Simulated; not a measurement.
# Li2Ni2Ce6, PBE: a self-consistent calculation at fixed positions

Program: an electronic-structure code (development build), plane waves with its own PAW datasets. The cell is a known structure type with other elements put in, at an estimated volume. It was generated, and needn't be a real material.

## Input

Lengths are in Å, energies in eV and positions fractional. Keys for the starting density, mixing and convergence are left out.

```yaml
crystal:
  lattice:
    - [3.86164275, 0.0, 0.0]
    - [1.93082138, -6.28196514, 0.0]
    - [0.0, 0.0, -9.17954464]
  atoms:
    - { symbol: Li, position: [0.7457, 0.5086, 0.75] }
    - { symbol: Li, position: [0.2543, 0.4914, 0.25] }
    - { symbol: Ni, position: [0.0, 0.0, 0.0] }
    - { symbol: Ni, position: [0.0, 0.0, 0.5] }
    - { symbol: Ce, position: [0.0842, 0.8316, 0.75] }
    - { symbol: Ce, position: [0.9158, 0.1684, 0.25] }
    - { symbol: Ce, position: [0.6278, 0.7444, 0.0563] }
    - { symbol: Ce, position: [0.3722, 0.2556, 0.5563] }
    - { symbol: Ce, position: [0.3722, 0.2556, 0.9437] }
    - { symbol: Ce, position: [0.6278, 0.7444, 0.4437] }
kpoints:
  mp_grid: { grid: [5, 3, 2], shift: [0.0, 0.0, 0.0] }
magnetization:
  spin_polarized: true
scf:
  occupations: { method: fermi_dirac }
hamiltonian:
  pseudopotentials: { kind: paw }
  xc: pbe
basis:
  ecutwfc: 420
```

## Result

- Free energy: -51539.2060 eV per cell, -5153.9206 eV per atom (its zero depends on the PAW datasets)
- Energy extrapolated to zero smearing: -51538.6843 eV per cell
- Valence electrons: 114
- k-points at the start of the run: 16
- Spin: collinear
- Total spin moment of the cell: about 2.5 μB

Electrons near each atom are the smooth valence density's integral over a sphere (radii in Å: Li 1.40, Ni 1.38, Ce 1.40). The spheres may overlap, only waves up to 11 Å⁻¹ are summed, and the values aren't ionic charges. The spin moments are the program's own, from other spheres that don't overlap.

| Atom | Electrons | Spin moment, μB |
|---|---|---|
| Li 1 | 2.98 | 0.03 |
| Li 2 | 2.98 | 0.03 |
| Ni 3 | 18.30 | -0.01 |
| Ni 4 | 18.30 | -0.01 |
| Ce 5 | 9.60 | 0.19 |
| Ce 6 | 9.60 | 0.19 |
| Ce 7 | 9.58 | 0.36 |
| Ce 8 | 9.58 | 0.36 |
| Ce 9 | 9.58 | 0.36 |
| Ce 10 | 9.58 | 0.36 |

Long-wave Fourier components of the smooth valence density, as its integral over the cell times exp(-iG·r), in electrons:

| h k l | d, Å | Re | Im |
|---|---|---|---|
| 0 1 0 | 6.282 | 36.4 | 0.00 |
| 0 1 1 | 5.184 | -3.36 | 0.00 |
| 0 1 -1 | 5.184 | 3.36 | 0.00 |
| 0 0 2 | 4.590 | 35.1 | 0.00 |
| 0 1 2 | 3.706 | 27.4 | 0.00 |
| 0 1 -2 | 3.706 | 27.4 | 0.00 |
| 1 0 0 | 3.691 | 23.1 | 0.00 |
| 1 1 0 | 3.691 | 23.1 | 0.00 |
| 1 0 1 | 3.425 | 7.14 | 0.00 |
| 1 0 -1 | 3.425 | -7.14 | 0.00 |
| 1 1 1 | 3.425 | -7.14 | 0.00 |
| 1 1 -1 | 3.425 | 7.14 | 0.00 |
| 0 2 0 | 3.141 | 6.96 | 0.00 |
| 0 2 1 | 2.972 | -7.65 | 0.00 |

This state isn't known to be the ground state. An open f shell has many self-consistent states, and a run often ends in a higher one.
